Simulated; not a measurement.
# Ni2Ga2Tm, a composed functional: a self-consistent calculation at fixed positions

Program: an electronic-structure code (development build), plane waves with its own PAW datasets. The cell is a known structure type with other elements put in, at an estimated volume. It was generated, and needn't be a real material.

## Input

Lengths are in Å, energies in eV and positions fractional. Keys for the starting density, mixing and convergence are left out.

```yaml
crystal:
  lattice:
    - [0.0, 3.943955, 0.0]
    - [3.943955, 0.0, 0.0]
    - [1.971977, 1.971977, -4.794414]
  atoms:
    - { symbol: Ni, position: [0.75, 0.25, 0.5] }
    - { symbol: Ni, position: [0.25, 0.75, 0.5] }
    - { symbol: Ga, position: [0.375, 0.375, 0.25] }
    - { symbol: Ga, position: [0.625, 0.625, 0.75] }
    - { symbol: Tm, position: [0.0, 0.0, 0.0] }
kpoints:
  mp_grid: { grid: [5, 5, 4], shift: [0.0, 0.0, 0.0] }
magnetization:
  spin_polarized: false
scf:
  occupations: { method: cold, width: 0.1667 }
hamiltonian:
  pseudopotentials: { kind: paw }
  xc: { exchange: r2scan, correlation: pbe }
basis:
  ecutwfc: 500
```

## Result

- Free energy: -32190.5734 eV per cell, -6438.1147 eV per atom (its zero depends on the PAW datasets)
- Energy extrapolated to zero smearing: -32190.5697 eV per cell
- Valence electrons: 85
- k-points at the start of the run: 51 (the crystal's symmetry wasn't imposed)
- Spin: not polarised

Electrons near each atom are the smooth valence density's integral over a sphere (radii in Å: Ni 1.38, Ga 1.40, Tm 1.40). The spheres may overlap, only waves up to 11 Å⁻¹ are summed, and the values aren't ionic charges.

| Atom | Electrons |
|---|---|
| Ni 1 | 17.94 |
| Ni 2 | 17.94 |
| Ga 3 | 12.67 |
| Ga 4 | 12.67 |
| Tm 5 | 20.94 |

Long-wave Fourier components of the smooth valence density, as its integral over the cell times exp(-iG·r), in electrons:

| h k l | d, Å | Re | Im |
|---|---|---|---|
| 0 0 1 | 4.794 | -12.7 | 0.00 |
| 0 1 0 | 3.647 | 3.21 | 0.00 |
| 1 0 0 | 3.647 | 3.21 | 0.00 |
| 0 1 1 | 3.647 | 3.21 | 0.00 |
| 1 0 1 | 3.647 | 3.21 | 0.00 |
| 1 -1 0 | 2.789 | 6.22 | 0.00 |
| 1 1 1 | 2.789 | 6.22 | 0.00 |
| 0 1 -1 | 2.483 | 25.4 | 0.00 |
| 1 0 -1 | 2.483 | 25.4 | 0.00 |
| 0 1 2 | 2.483 | 25.4 | 0.00 |
| 1 0 2 | 2.483 | 25.4 | 0.00 |
| 1 1 0 | 2.411 | 37.7 | 0.00 |
| 1 -1 1 | 2.411 | 37.7 | 0.00 |
| 1 -1 -1 | 2.411 | 37.7 | 0.00 |

This state isn't known to be the ground state.
